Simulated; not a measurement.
# Os2F4, CAM-B3LYP: a self-consistent calculation at fixed positions

Program: an electronic-structure code (development build), plane waves with its own PAW datasets. The cell is a known structure type with other elements put in, at an estimated volume. It was generated, and needn't be a real material.

## Input

Lengths are in Å, energies in eV and positions fractional. Keys for the starting density, mixing and convergence are left out.

```yaml
crystal:
  lattice:
    - [4.802188, 0.0, 0.0]
    - [0.0, 4.802188, 0.0]
    - [0.0, 0.0, 3.249664]
  atoms:
    - { symbol: Os, position: [0.0, 0.0, 0.0] }
    - { symbol: Os, position: [0.5, 0.5, 0.5] }
    - { symbol: F, position: [0.3052, 0.3052, 0.0] }
    - { symbol: F, position: [0.1948, 0.8052, 0.5] }
    - { symbol: F, position: [0.6948, 0.6948, 0.0] }
    - { symbol: F, position: [0.8052, 0.1948, 0.5] }
kpoints:
  mp_grid: { grid: [2, 2, 4], shift: [0, 0, 0] }
magnetization:
  spin_polarized: false
scf:
  occupations: { method: gaussian, width: 0.0571 }
hamiltonian:
  pseudopotentials: { kind: paw }
  xc: cam_b3lyp
basis:
  ecutwfc: 420
```

## Result

The hybrid ran on the mesh above. Its free energy and density were then corrected to a 4×4×6 mesh, by adding the change that a BLYP run showed between the two meshes.

- Free energy: -26061.3915 eV per cell, -4343.5653 eV per atom (its zero depends on the PAW datasets)
- Valence electrons: 60
- k-points at the start of the run: 9
- Spin: not polarised

Electrons near each atom are the smooth valence density's integral over a sphere (radii in Å: Os 1.40, F 0.96). The spheres may overlap, only waves up to 11 Å⁻¹ are summed, and the values aren't ionic charges.

| Atom | Electrons |
|---|---|
| Os 1 | 14.87 |
| Os 2 | 14.87 |
| F 3 | 6.81 |
| F 4 | 6.81 |
| F 5 | 6.81 |
| F 6 | 6.81 |

Long-wave Fourier components of the smooth valence density, as its integral over the cell times exp(-iG·r), in electrons:

| h k l | d, Å | Re | Im |
|---|---|---|---|
| 1 1 0 | 3.396 | 22.8 | 0.00 |
| 1 -1 0 | 3.396 | 22.8 | 0.00 |
| 0 1 1 | 2.691 | 9.40 | 0.00 |
| 0 1 -1 | 2.691 | 9.40 | 0.00 |
| 1 0 1 | 2.691 | 9.40 | 0.00 |
| 1 0 -1 | 2.691 | 9.40 | 0.00 |
| 0 2 0 | 2.401 | -0.39 | 0.00 |
| 2 0 0 | 2.401 | -0.39 | 0.00 |
| 1 1 1 | 2.348 | -16.2 | 0.00 |
| 1 1 -1 | 2.348 | -16.2 | 0.00 |
| 1 -1 1 | 2.348 | 16.2 | 0.00 |
| 1 -1 -1 | 2.348 | 16.2 | 0.00 |
| 1 2 0 | 2.148 | 10.3 | 0.00 |
| 1 -2 0 | 2.148 | -10.3 | 0.00 |

This state isn't known to be the ground state.
